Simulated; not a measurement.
# Ag3Bi3S6, PBE: a self-consistent calculation at fixed positions

Program: an electronic-structure code (development build), plane waves with its own PAW datasets. The cell is strained, with displaced atoms. It was generated, and needn't be a real material.

## Input

Lengths are in Å, energies in eV and positions fractional. Keys for the starting density, mixing and convergence are left out.

```yaml
crystal:
  lattice:
    - [2.047284, 3.45404, 0.104632]
    - [-2.041585, 3.45075, -0.08234]
    - [0.875599, 0.060272, 19.210317]
  atoms:
    - { symbol: Ag, position: [0.029038, 0.964072, 0.001873] }
    - { symbol: Ag, position: [0.321177, 0.375754, 0.669683] }
    - { symbol: Ag, position: [0.673218, 0.669283, 0.318761] }
    - { symbol: Bi, position: [0.981105, 0.949723, 0.501763] }
    - { symbol: Bi, position: [0.331264, 0.310782, 0.165801] }
    - { symbol: Bi, position: [0.646263, 0.705803, 0.837323] }
    - { symbol: S, position: [0.029349, 0.025909, 0.258439] }
    - { symbol: S, position: [0.997971, 0.05955, 0.749398] }
    - { symbol: S, position: [0.318353, 0.330072, 0.93811] }
    - { symbol: S, position: [0.62624, 0.721036, 0.076964] }
    - { symbol: S, position: [0.387829, 0.293592, 0.40719] }
    - { symbol: S, position: [0.647414, 0.666828, 0.594222] }
kpoints:
  mp_grid: { grid: [5, 5, 1], shift: [0.5, 0.0, 0.0] }
magnetization:
  spin_polarized: false
scf:
  occupations: { method: fermi_dirac, width: 0.103 }
  lower_state_search: "off"
hamiltonian:
  pseudopotentials: { kind: paw }
  xc: pbe
basis:
  ecutwfc: 420
```

## Result

- Free energy: -65375.4677 eV per cell, -5447.9556 eV per atom (its zero depends on the PAW datasets)
- Energy extrapolated to zero smearing: -65375.4585 eV per cell
- Valence electrons: 138
- k-points at the start of the run: 13
- Spin: not polarised

Electrons near each atom are the smooth valence density's integral over a sphere (radii in Å: Ag 1.40, Bi 1.40, S 1.32). The spheres may overlap, only waves up to 11 Å⁻¹ are summed, and the values aren't ionic charges.

| Atom | Electrons |
|---|---|
| Ag 1 | 18.04 |
| Ag 2 | 17.93 |
| Ag 3 | 18.00 |
| Bi 4 | 12.58 |
| Bi 5 | 12.66 |
| Bi 6 | 12.59 |
| S 7 | 5.32 |
| S 8 | 5.23 |
| S 9 | 5.27 |
| S 10 | 5.28 |
| S 11 | 5.18 |
| S 12 | 5.25 |

Long-wave Fourier components of the smooth valence density, as the integral over the cell of the density times exp(-iG·r), in electrons:

| h k l | d, Å | Re | Im |
|---|---|---|---|
| 0 0 1 | 19.150 | 2.74 | -1.28 |
| 0 0 2 | 9.575 | -2.23 | -2.19 |
| 0 0 3 | 6.383 | 18.5 | 3.79 |
| 0 0 4 | 4.787 | 6.33 | -2.53 |
| 0 0 5 | 3.830 | -5.26 | -3.56 |
| 1 0 0 | 3.512 | -1.37 | -3.12 |
| 0 1 0 | 3.508 | 1.24 | 6.89 |
| 1 0 1 | 3.506 | 13.6 | -3.42 |
| 0 1 -1 | 3.498 | 4.61 | 3.49 |
| 1 1 0 | 3.452 | -1.47 | 3.30 |
| 0 1 1 | 3.406 | 14.5 | -1.84 |
| 1 0 -1 | 3.405 | -2.63 | -4.44 |
| 1 1 1 | 3.401 | -4.67 | -1.40 |
| 1 1 -1 | 3.394 | 12.8 | -7.83 |

This state isn't known to be the ground state.
